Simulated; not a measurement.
# B2Ni2O8, a composed functional: a self-consistent calculation at fixed positions

Program: an electronic-structure code (development build), plane waves with its own PAW datasets. The cell is a known structure type with other elements put in, at an estimated volume. It was generated, and needn't be a real material.

## Input

Lengths are in Å, energies in eV and positions fractional. Keys for the starting density, mixing and convergence are left out.

```yaml
crystal:
  lattice:
    - [-2.98738884, 2.98738884, 2.70529037]
    - [2.98738884, -2.98738884, 2.70529037]
    - [2.98738884, 2.98738884, -2.70529037]
  atoms:
    - { symbol: B, position: [0.375, 0.625, 0.75] }
    - { symbol: B, position: [0.625, 0.375, 0.25] }
    - { symbol: Ni, position: [0.875, 0.125, 0.75] }
    - { symbol: Ni, position: [0.125, 0.875, 0.25] }
    - { symbol: O, position: [0.2618, 0.1961, 0.0657] }
    - { symbol: O, position: [0.1961, 0.6304, 0.9343] }
    - { symbol: O, position: [0.6304, 0.1961, 0.4343] }
    - { symbol: O, position: [0.1961, 0.2618, 0.5657] }
    - { symbol: O, position: [0.7382, 0.8039, 0.9343] }
    - { symbol: O, position: [0.8039, 0.7382, 0.4343] }
    - { symbol: O, position: [0.3696, 0.8039, 0.5657] }
    - { symbol: O, position: [0.8039, 0.3696, 0.0657] }
kpoints:
  mp_grid: { grid: [5, 5, 4], shift: [0.5, 0.5, 0.5] }
magnetization:
  spin_polarized: false
scf:
  occupations: { method: fermi_dirac, width: 0.0155 }
  lower_state_search: "off"
hamiltonian:
  pseudopotentials: { kind: paw }
  xc: { exchange: { rpbe: 0.33, pbe: 0.67 }, correlation: pbe }
total_charge: -2
basis:
  ecutwfc: 420
```

## Result

- Free energy: -16510.0851 eV per cell, -1375.8404 eV per atom (its zero depends on the PAW datasets)
- Energy extrapolated to zero smearing: -16510.0808 eV per cell
- Valence electrons: 92
- k-points at the start of the run: 30
- Spin: not polarised

Electrons near each atom are the smooth valence density's integral over a sphere (radii in Å: B 1.15, Ni 1.38, O 0.95). The spheres may overlap, only waves up to 11 Å⁻¹ are summed, and the values aren't ionic charges.

| Atom | Electrons |
|---|---|
| B 1 | 5.22 |
| B 2 | 5.22 |
| Ni 3 | 18.63 |
| Ni 4 | 18.63 |
| O 5 | 5.84 |
| O 6 | 5.84 |
| O 7 | 5.84 |
| O 8 | 5.84 |
| O 9 | 5.84 |
| O 10 | 5.84 |
| O 11 | 5.84 |
| O 12 | 5.84 |

Long-wave Fourier components of the smooth valence density, as its integral over the cell times exp(-iG·r), in electrons:

| h k l | d, Å | Re | Im |
|---|---|---|---|
| 0 1 0 | 4.011 | 17.8 | 0.00 |
| 0 1 -1 | 4.011 | -17.8 | 0.00 |
| 1 0 0 | 4.011 | 17.8 | 0.00 |
| 1 0 -1 | 4.011 | 17.8 | 0.00 |
| 1 -1 1 | 2.987 | -34.6 | 0.00 |
| 1 -1 -1 | 2.987 | 34.6 | 0.00 |
| 0 1 1 | 2.396 | 6.61 | 0.00 |
| 0 1 -2 | 2.396 | -6.61 | 0.00 |
| 1 0 1 | 2.396 | -6.61 | 0.00 |
| 1 0 -2 | 2.396 | -6.61 | 0.00 |
| 1 -2 0 | 2.396 | -6.61 | 0.00 |
| 1 -2 1 | 2.396 | -6.61 | 0.00 |
| 2 -1 0 | 2.396 | -6.61 | 0.00 |
| 2 -1 -1 | 2.396 | 6.61 | 0.00 |

This state isn't known to be the ground state.
